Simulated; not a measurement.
# Rb2Zn2S2, PBE: a self-consistent calculation at fixed positions

Program: an electronic-structure code (development build), plane waves with its own PAW datasets. The cell is a known structure type with other elements put in, at an estimated volume. It was generated, and needn't be a real material.

## Input

Lengths are in Å, energies in eV and positions fractional. Keys for the starting density, mixing and convergence are left out.

```yaml
crystal:
  lattice:
    - [4.634189, 0.0, 0.0]
    - [0.0, 4.634189, 0.0]
    - [0.0, 0.0, 7.459505]
  atoms:
    - { symbol: Rb, position: [0.0, 0.5, 0.6493] }
    - { symbol: Rb, position: [0.5, 0.0, 0.3507] }
    - { symbol: Zn, position: [0.0, 0.0, 0.0] }
    - { symbol: Zn, position: [0.5, 0.5, 0.0] }
    - { symbol: S, position: [0.0, 0.5, 0.2056] }
    - { symbol: S, position: [0.5, 0.0, 0.7944] }
kpoints:
  mp_grid: { grid: [4, 4, 3], shift: [0.0, 0.0, 0.5] }
magnetization:
  spin_polarized: false
scf:
  occupations: { method: fermi_dirac }
  lower_state_search: "off"
hamiltonian:
  pseudopotentials: { kind: paw }
  xc: pbe
total_charge: -1
basis:
  ecutwfc: 420
```

## Result

- Free energy: -14972.0209 eV per cell, -2495.3368 eV per atom (its zero depends on the PAW datasets)
- Energy extrapolated to zero smearing: -14971.9642 eV per cell
- Valence electrons: 55
- k-points at the start of the run: 12
- Spin: not polarised

Electrons near each atom are the smooth valence density's integral over a sphere (radii in Å: Rb 1.40, Zn 1.40, S 1.32). The spheres may overlap, only waves up to 11 Å⁻¹ are summed, and the values aren't ionic charges.

| Atom | Electrons |
|---|---|
| Rb 1 | 7.50 |
| Rb 2 | 7.50 |
| Zn 3 | 11.09 |
| Zn 4 | 11.09 |
| S 5 | 5.24 |
| S 6 | 5.24 |

Long-wave Fourier components of the smooth valence density, as its integral over the cell times exp(-iG·r), in electrons:

| h k l | d, Å | Re | Im |
|---|---|---|---|
| 0 0 1 | 7.460 | 16.4 | 0.00 |
| 0 1 1 | 3.936 | 0.00 | -1.42 |
| 0 1 -1 | 3.936 | 0.00 | 1.42 |
| 1 0 1 | 3.936 | 0.00 | 1.42 |
| 1 0 -1 | 3.936 | 0.00 | -1.42 |
| 0 0 2 | 3.730 | 9.24 | 0.00 |
| 1 1 0 | 3.277 | 2.30 | 0.00 |
| 1 -1 0 | 3.277 | 2.30 | 0.00 |
| 1 1 1 | 3.000 | 20.5 | 0.00 |
| 1 1 -1 | 3.000 | 20.5 | 0.00 |
| 1 -1 1 | 3.000 | 20.5 | 0.00 |
| 1 -1 -1 | 3.000 | 20.5 | 0.00 |
| 0 1 2 | 2.906 | 0.00 | 10.2 |
| 0 1 -2 | 2.906 | 0.00 | -10.2 |

This state isn't known to be the ground state.
